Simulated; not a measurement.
# Li2Ge2Hg2S8, r2SCAN: a self-consistent calculation at fixed positions

Program: an electronic-structure code (development build), plane waves with its own PAW datasets. The cell is a known structure type with other elements put in, then strained and with its atoms displaced. It was generated, and needn't be a real material.

## Input

Lengths are in Å, energies in eV and positions fractional. Keys for the starting density, mixing and convergence are left out.

```yaml
crystal:
  lattice:
    - [-10.148988, -0.043804, 0.017015]
    - [-0.026927, -5.057995, 3.131877]
    - [0.016506, 5.019807, 3.070056]
  atoms:
    - { symbol: Li, position: [0.991498, 0.25465, 0.258802] }
    - { symbol: Li, position: [0.498136, 0.250643, 0.251895] }
    - { symbol: Ge, position: [0.745591, 0.519855, 0.953444] }
    - { symbol: Ge, position: [0.251898, 0.959567, 0.517235] }
    - { symbol: Hg, position: [0.750038, 0.864512, 0.53365] }
    - { symbol: Hg, position: [0.248146, 0.536581, 0.862563] }
    - { symbol: S, position: [0.922717, 0.716682, 0.190059] }
    - { symbol: S, position: [0.074042, 0.187673, 0.721916] }
    - { symbol: S, position: [0.569479, 0.731451, 0.186939] }
    - { symbol: S, position: [0.423072, 0.186097, 0.724803] }
    - { symbol: S, position: [0.75758, 0.145261, 0.959092] }
    - { symbol: S, position: [0.247439, 0.97355, 0.149223] }
    - { symbol: S, position: [0.750494, 0.424048, 0.565243] }
    - { symbol: S, position: [0.250383, 0.563777, 0.42724] }
kpoints:
  mp_grid: { grid: [2, 4, 4], shift: [0.0, 0.5, 0.0] }
magnetization:
  spin_polarized: false
scf:
  occupations: { method: fermi_dirac }
  lower_state_search: "off"
hamiltonian:
  pseudopotentials: { kind: paw }
  xc: r2scan
basis:
  ecutwfc: 500
```

## Result

- Free energy: -43923.2789 eV per cell, -3137.3771 eV per atom (its zero depends on the PAW datasets)
- Energy extrapolated to zero smearing: -43923.1240 eV per cell
- Valence electrons: 122
- k-points at the start of the run: 16
- Spin: not polarised

Electrons near each atom are the smooth valence density's integral over a sphere (radii in Å: Li 1.40, Ge 1.40, Hg 1.40, S 1.32). The spheres may overlap, only waves up to 11 Å⁻¹ are summed, and the values aren't ionic charges.

| Atom | Electrons |
|---|---|
| Li 1 | 2.27 |
| Li 2 | 2.25 |
| Ge 3 | 13.48 |
| Ge 4 | 13.49 |
| Hg 5 | 18.68 |
| Hg 6 | 18.63 |
| S 7 | 5.29 |
| S 8 | 5.26 |
| S 9 | 5.26 |
| S 10 | 5.31 |
| S 11 | 5.41 |
| S 12 | 5.38 |
| S 13 | 5.41 |
| S 14 | 5.33 |

Long-wave Fourier components of the smooth valence density, as its integral over the cell times exp(-iG·r), in electrons:

| h k l | d, Å | Re | Im |
|---|---|---|---|
| 1 0 0 | 10.149 | -0.02 | -0.03 |
| 0 1 0 | 5.311 | -4.59 | 13.8 |
| 0 0 1 | 5.253 | -5.37 | 14.3 |
| 2 0 0 | 5.074 | -59.7 | 0.24 |
| 0 1 -1 | 5.038 | -41.0 | 0.83 |
| 1 1 0 | 4.720 | -6.78 | -0.32 |
| 1 -1 0 | 4.691 | 6.32 | 0.47 |
| 1 0 -1 | 4.668 | -6.22 | -0.23 |
| 1 0 1 | 4.662 | 6.04 | 0.02 |
| 1 1 -1 | 4.528 | 19.1 | -0.67 |
| 1 -1 1 | 4.497 | -18.3 | -0.02 |
| 2 1 0 | 3.682 | 6.91 | -18.2 |
| 2 -1 0 | 3.655 | 5.81 | 20.0 |
| 2 0 -1 | 3.653 | 6.19 | 19.0 |

This state isn't known to be the ground state.
